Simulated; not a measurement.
# Fe2Ni, PBEsol: a self-consistent calculation at fixed positions

Program: an electronic-structure code (development build), plane waves with its own PAW datasets. The cell is a known structure type with other elements put in, at an estimated volume. It was generated, and needn't be a real material.

## Input

Lengths are in Å, energies in eV and positions fractional. Keys for the starting density, mixing and convergence are left out.

```yaml
crystal:
  lattice:
    - [2.56391124, 0.0, 0.0]
    - [-1.28195562, 2.22041226, 0.0]
    - [0.0, 0.0, 6.28014674]
  atoms:
    - { symbol: Fe, position: [0.0, 0.0, 0.0], spin: 2.36, spin_axis: [0.0, 0.0, 1.0] }
    - { symbol: Ni, position: [0.333333333, 0.666666667, 0.333333333], spin: 1.18, spin_axis: [0.31028, 0.0, -0.95064] }
    - { symbol: Fe, position: [0.666666667, 0.333333333, 0.666666667], spin: 2.36, spin_axis: [-0.58994, 0.0, 0.80745] }
kpoints:
  mp_grid: { grid: [8, 8, 3], shift: [0.0, 0.0, 0.5] }
magnetization:
  noncollinear: true
  spin_orbit: false
scf:
  occupations: { method: gaussian, width: 0.125 }
hamiltonian:
  pseudopotentials: { kind: paw }
  xc: pbesol
basis:
  ecutwfc: 420
```

## Result

The moments were held by a constraint that the input above leaves out: spin_locking {"lock_directions": true}.

- Free energy: -14702.1851 eV per cell, -4900.7284 eV per atom (its zero depends on the PAW datasets)
- Energy extrapolated to zero smearing: -14702.1658 eV per cell
- Valence electrons: 50
- k-points at the start of the run: 25
- Spin: spinor wavefunctions
- Total spin moment of the cell: about (-1.6, 0.0, 4.8) μB

Electrons near each atom are the smooth valence density's integral over a sphere (radii in Å: Fe 1.40, Ni 1.38). The spheres may overlap, only waves up to 11 Å⁻¹ are summed, and the values aren't ionic charges. The spin moments are the program's own, under a smooth weight round each atom that overlaps its neighbours', so an atom can show some of a neighbour's spin and they needn't add up to the total.

| Atom | Electrons | Spin moment (x, y, z), μB |
|---|---|---|
| Fe 1 | 15.87 | -0.01, 0.00, 2.56 |
| Ni 2 | 17.84 | -0.01, 0.00, 0.04 |
| Fe 3 | 15.87 | -1.50, 0.00, 2.07 |

Long-wave Fourier components of the smooth valence density, as its integral over the cell times exp(-iG·r), in electrons:

| h k l | d, Å | Re | Im |
|---|---|---|---|
| 0 0 1 | 6.280 | -1.04 | -1.81 |
| 0 0 2 | 3.140 | -1.10 | 1.91 |
| 0 1 0 | 2.220 | -1.07 | 1.86 |
| 1 0 0 | 2.220 | -1.07 | -1.86 |
| 1 -1 0 | 2.220 | -1.07 | 1.86 |
| 0 1 1 | 2.093 | 28.2 | 0.00 |
| 0 1 -1 | 2.093 | -1.07 | -1.85 |
| 1 0 1 | 2.093 | -1.07 | 1.85 |
| 1 0 -1 | 2.093 | 28.2 | 0.00 |
| 1 -1 1 | 2.093 | 28.2 | 0.00 |
| 1 -1 -1 | 2.093 | -1.07 | -1.85 |
| 0 0 3 | 2.093 | 28.3 | 0.00 |
| 0 1 2 | 1.813 | -1.00 | -1.74 |
| 0 1 -2 | 1.813 | 24.6 | 0.00 |
